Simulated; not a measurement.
# Zn3Y, PBE with spin-orbit coupling: a self-consistent calculation at fixed positions

Program: an electronic-structure code (development build), plane waves with its own PAW datasets. The cell is a known structure type with other elements put in, then strained and with its atoms displaced. It was generated, and needn't be a real material.

## Input

Lengths are in Å, energies in eV and positions fractional. Keys for the starting density, mixing and convergence are left out.

```yaml
crystal:
  lattice:
    - [4.010136, 0.057635, -0.016832]
    - [0.057635, 4.008246, -0.025442]
    - [-0.016832, -0.025442, 3.924052]
  atoms:
    - { symbol: Zn, position: [0.003769, 0.466924, 0.503905] }
    - { symbol: Zn, position: [0.571749, 0.932357, 0.557747] }
    - { symbol: Zn, position: [0.492608, 0.539902, 0.024574] }
    - { symbol: "Y", position: [0.018523, 0.971068, 0.968431] }
kpoints:
  mp_grid: { grid: [5, 5, 5], shift: [0.0, 0.0, 0.5] }
magnetization:
  noncollinear: true
  spin_orbit: true
scf:
  occupations: { method: fermi_dirac }
hamiltonian:
  pseudopotentials: { kind: paw_fr }
  xc: pbe
basis:
  ecutwfc: 420
```

## Result

- Free energy: -13805.7971 eV per cell, -3451.4493 eV per atom (its zero depends on the PAW datasets)
- Energy extrapolated to zero smearing: -13805.7520 eV per cell
- Valence electrons: 47
- k-points at the start of the run: 63
- Spin: spinor wavefunctions, with every site's spin moment under 0.01 μB

Electrons near each atom are the smooth valence density's integral over a sphere (radii in Å: Zn 1.40, Y 1.40). The spheres may overlap, only waves up to 11 Å⁻¹ are summed, and the values aren't ionic charges.

| Atom | Electrons |
|---|---|
| Zn 1 | 11.46 |
| Zn 2 | 11.62 |
| Zn 3 | 11.48 |
| Y 4 | 9.33 |

Long-wave Fourier components of the smooth valence density, as its integral over the cell times exp(-iG·r), in electrons:

| h k l | d, Å | Re | Im |
|---|---|---|---|
| 1 0 0 | 4.009 | -1.67 | 2.72 |
| 0 1 0 | 4.007 | -3.08 | 5.69 |
| 0 0 1 | 3.924 | -2.27 | 3.56 |
| 1 1 0 | 2.875 | -3.28 | -2.62 |
| 0 1 -1 | 2.821 | -1.02 | -3.16 |
| 1 0 -1 | 2.816 | -3.36 | -3.86 |
| 1 -1 0 | 2.794 | -0.70 | 9.07 |
| 1 0 1 | 2.793 | -5.80 | -4.27 |
| 0 1 1 | 2.786 | -3.08 | 5.98 |
| 1 1 -1 | 2.336 | 24.5 | 2.99 |
| 1 1 1 | 2.303 | 23.6 | -3.17 |
| 1 -1 1 | 2.279 | 19.5 | -7.75 |
| 1 -1 -1 | 2.273 | 22.4 | -3.46 |
| 2 0 0 | 2.004 | 19.4 | -5.34 |

This state isn't known to be the ground state.
